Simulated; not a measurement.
# Co4Sc2Sn2, PBE: a self-consistent calculation at fixed positions

Program: an electronic-structure code (development build), plane waves with its own PAW datasets. The cell is strained, with displaced atoms. It was generated, and needn't be a real material.

## Input

Lengths are in Å, energies in eV and positions fractional. Keys for the starting density, mixing and convergence are left out.

```yaml
crystal:
  lattice:
    - [-2.979874, 6.070123, 3.007095]
    - [3.063233, 0.009143, 3.072167]
    - [3.140137, 3.149073, -0.067761]
  atoms:
    - { symbol: Co, position: [0.132992, 0.436691, 0.241705] }
    - { symbol: Co, position: [0.599655, 0.789719, 0.293609] }
    - { symbol: Co, position: [0.365534, 0.118369, 0.780669] }
    - { symbol: Co, position: [0.883395, 0.610213, 0.782119] }
    - { symbol: Sc, position: [0.245975, 0.80183, 0.446603] }
    - { symbol: Sc, position: [0.747986, 0.249488, 0.544301] }
    - { symbol: Sn, position: [0.012351, 0.988296, 0.929061] }
    - { symbol: Sn, position: [0.504408, 0.57349, 0.916603] }
kpoints:
  mp_grid: { grid: [3, 5, 5], shift: [0.5, 0.0, 0.0] }
magnetization:
  spin_polarized: false
scf:
  occupations: { method: fermi_dirac }
  lower_state_search: "off"
hamiltonian:
  pseudopotentials: { kind: paw }
  xc: pbe
basis:
  ecutwfc: 420
```

## Result

- Free energy: -36825.2003 eV per cell, -4603.1500 eV per atom (its zero depends on the PAW datasets)
- Energy extrapolated to zero smearing: -36825.0733 eV per cell
- Valence electrons: 118
- k-points at the start of the run: 38
- Spin: not polarised

Electrons near each atom are the smooth valence density's integral over a sphere (radii in Å: Co 1.39, Sc 1.40, Sn 1.40). The spheres may overlap, only waves up to 11 Å⁻¹ are summed, and the values aren't ionic charges.

| Atom | Electrons |
|---|---|
| Co 1 | 16.91 |
| Co 2 | 16.92 |
| Co 3 | 16.94 |
| Co 4 | 16.85 |
| Sc 5 | 10.04 |
| Sc 6 | 9.89 |
| Sn 7 | 12.73 |
| Sn 8 | 12.76 |

Long-wave Fourier components of the smooth valence density, as the integral over the cell of the density times exp(-iG·r), in electrons:

| h k l | d, Å | Re | Im |
|---|---|---|---|
| 1 0 0 | 6.986 | -0.87 | -4.39 |
| 1 0 1 | 3.800 | -1.66 | -1.61 |
| 0 1 1 | 3.733 | 7.28 | 9.02 |
| 0 1 0 | 3.733 | -6.50 | 12.2 |
| 0 0 1 | 3.662 | 5.07 | 8.45 |
| 1 1 1 | 3.557 | -0.47 | 3.97 |
| 1 -1 0 | 3.542 | 2.32 | -1.67 |
| 2 0 0 | 3.493 | 6.69 | -1.90 |
| 1 1 0 | 3.088 | -18.5 | -10.4 |
| 2 0 1 | 3.087 | -22.9 | 12.0 |
| 1 -1 -1 | 3.079 | -22.4 | -9.24 |
| 1 0 -1 | 2.877 | 8.43 | -4.73 |
| 2 1 1 | 2.803 | 4.85 | -6.30 |
| 2 -1 0 | 2.789 | -8.60 | -3.17 |

This state isn't known to be the ground state. Spin polarisation was switched off, and a magnetic state may lie much lower.
